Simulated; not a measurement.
# Ta2Sn3S8, a composed functional: a self-consistent calculation at fixed positions

Program: an electronic-structure code (development build), plane waves with its own PAW datasets. The cell is a crystal's, with a point defect. It was generated, and needn't be a real material.

## Input

Lengths are in Å, energies in eV and positions fractional. Keys for the starting density, mixing and convergence are left out.

```yaml
crystal:
  lattice:
    - [0.314769, 5.307967, 5.166552]
    - [5.538406, 0.081279, 5.400042]
    - [5.435552, 5.438603, 0.184132]
  atoms:
    - { symbol: Ta, position: [0.014213, 0.047399, 0.941309] }
    - { symbol: Ta, position: [0.273496, 0.271948, 0.199114] }
    - { symbol: Sn, position: [0.609764, 0.603699, 0.657069] }
    - { symbol: Sn, position: [0.179236, 0.614894, 0.553026] }
    - { symbol: Sn, position: [0.598495, 0.117562, 0.660281] }
    - { symbol: S, position: [0.403091, 0.414698, 0.377448] }
    - { symbol: S, position: [0.375275, 0.876399, 0.858676] }
    - { symbol: S, position: [0.411433, 0.409192, 0.797306] }
    - { symbol: S, position: [0.882775, 0.407008, 0.83915] }
    - { symbol: S, position: [0.800243, 0.385388, 0.429193] }
    - { symbol: S, position: [0.834857, 0.875847, 0.874561] }
    - { symbol: S, position: [0.435042, 0.838787, 0.367396] }
    - { symbol: S, position: [0.88124, 0.86891, 0.445516] }
kpoints:
  mp_grid: { grid: [3, 3, 3], shift: [0.5, 0.5, 0.5] }
magnetization:
  spin_polarized: false
scf:
  occupations: { method: gaussian, width: 0.0832 }
  lower_state_search: "off"
hamiltonian:
  pseudopotentials: { kind: paw }
  xc: { exchange: { b88: 0.23, rpw86: 0.77 }, correlation: vwn5 }
total_charge: -2
basis:
  ecutwfc: 420
```

## Result

- Free energy: -45957.1905 eV per cell, -3535.1685 eV per atom (its zero depends on the PAW datasets)
- Energy extrapolated to zero smearing: -45957.1649 eV per cell
- Valence electrons: 118
- k-points at the start of the run: 14
- Spin: not polarised

Electrons near each atom are the smooth valence density's integral over a sphere (radii in Å: Ta 1.40, Sn 1.40, S 1.32). The spheres may overlap, only waves up to 11 Å⁻¹ are summed, and the values aren't ionic charges.

| Atom | Electrons |
|---|---|
| Ta 1 | 11.42 |
| Ta 2 | 10.98 |
| Sn 3 | 12.84 |
| Sn 4 | 13.01 |
| Sn 5 | 12.67 |
| S 6 | 5.88 |
| S 7 | 5.83 |
| S 8 | 6.05 |
| S 9 | 5.71 |
| S 10 | 5.59 |
| S 11 | 5.45 |
| S 12 | 5.48 |
| S 13 | 5.63 |

Long-wave Fourier components of the smooth valence density, as its integral over the cell times exp(-iG·r), in electrons:

| h k l | d, Å | Re | Im |
|---|---|---|---|
| 1 1 1 | 6.320 | -1.15 | -1.98 |
| 0 1 0 | 6.198 | -4.05 | -3.06 |
| 0 0 1 | 6.030 | -16.1 | 22.8 |
| 1 0 0 | 5.837 | -9.43 | -2.92 |
| 1 0 1 | 5.329 | -2.81 | -9.86 |
| 0 1 1 | 5.314 | 10.4 | -10.8 |
| 1 1 0 | 5.179 | 5.60 | 9.30 |
| 1 2 1 | 3.866 | 6.95 | -3.05 |
| 1 1 2 | 3.841 | 25.3 | 12.9 |
| 0 1 -1 | 3.736 | 23.6 | -10.5 |
| 2 1 1 | 3.692 | 7.09 | -5.99 |
| 1 -1 0 | 3.689 | 8.32 | 4.27 |
| 1 0 -1 | 3.570 | 26.4 | 2.44 |
| 1 2 2 | 3.305 | 9.50 | -17.5 |

This state isn't known to be the ground state.
